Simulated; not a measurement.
# S2NiLi, PBE: a self-consistent calculation at fixed positions

Program: an electronic-structure code (development build), plane waves with its own PAW datasets. The cell is a known structure type with other elements put in, at an estimated volume. It was generated, and needn't be a real material.

## Input

Lengths are in Å, energies in eV and positions fractional. Keys for the starting density, mixing and convergence are left out.

```yaml
crystal:
  lattice:
    - [1.6898757, 2.92694393, 0.0]
    - [-1.6898757, 2.92694393, 0.0]
    - [0.0, -1.95129629, 5.62411556]
  atoms:
    - { symbol: S, position: [0.2268, 0.2268, 0.6804] }
    - { symbol: S, position: [0.7732, 0.7732, 0.3196] }
    - { symbol: Ni, position: [0.0, 0.0, 0.0], spin: 2, spin_axis: [1.0, 0.0, 0.0] }
    - { symbol: Li, position: [0.5, 0.5, 0.5] }
kpoints:
  mp_grid: { grid: [6, 6, 3], shift: [0.0, 0.0, 0.0] }
magnetization:
  noncollinear: true
  spin_orbit: false
  spin_spiral: { q: [0.0, 0.0, 0.0] }
scf:
  occupations: { method: fermi_dirac }
hamiltonian:
  pseudopotentials: { kind: paw }
  xc: pbe
basis:
  ecutwfc: 420
```

## Result

- Free energy: -7848.3105 eV per cell, -1962.0776 eV per atom (its zero depends on the PAW datasets)
- Energy extrapolated to zero smearing: -7848.2654 eV per cell
- Valence electrons: 33
- k-points at the start of the run: 34
- Spin: spinor wavefunctions

Electrons near each atom are the smooth valence density's integral over a sphere (radii in Å: S 1.32, Ni 1.38, Li 1.40). The spheres may overlap, only waves up to 11 Å⁻¹ are summed, and the values aren't ionic charges. The spin moments are the program's own, under a smooth weight round each atom that overlaps its neighbours', so an atom can show some of a neighbour's spin and they needn't add up to the total. Each is in the spiral's frame at its atom.

| Atom | Electrons | Spin moment (x, y, z), μB |
|---|---|---|
| S 1 | 5.29 | 0.01, 0.00, 0.00 |
| S 2 | 5.29 | 0.01, 0.00, 0.00 |
| Ni 3 | 17.04 | 0.70, 0.00, 0.00 |
| Li 4 | 4.17 | 0.02, 0.00, 0.00 |

Long-wave Fourier components of the smooth valence density, as its integral over the cell times exp(-iG·r), in electrons:

| h k l | d, Å | Re | Im |
|---|---|---|---|
| 0 0 1 | 5.624 | 9.85 | 0.00 |
| 0 1 0 | 2.884 | 12.1 | 0.00 |
| 1 1 -1 | 2.884 | 12.1 | 0.00 |
| 1 0 0 | 2.884 | 12.1 | 0.00 |
| 0 0 2 | 2.812 | 11.9 | 0.00 |
| 0 1 -1 | 2.765 | 10.6 | 0.00 |
| 1 0 -1 | 2.765 | 10.6 | 0.00 |
| 1 1 0 | 2.765 | 10.6 | 0.00 |
| 0 1 1 | 2.405 | 16.3 | 0.00 |
| 1 1 -2 | 2.405 | 16.2 | 0.00 |
| 1 0 1 | 2.405 | 16.3 | 0.00 |
| 1 1 1 | 2.211 | 11.4 | 0.00 |
| 0 1 -2 | 2.211 | 11.4 | 0.00 |
| 1 0 -2 | 2.211 | 11.4 | 0.00 |

This state isn't known to be the ground state.
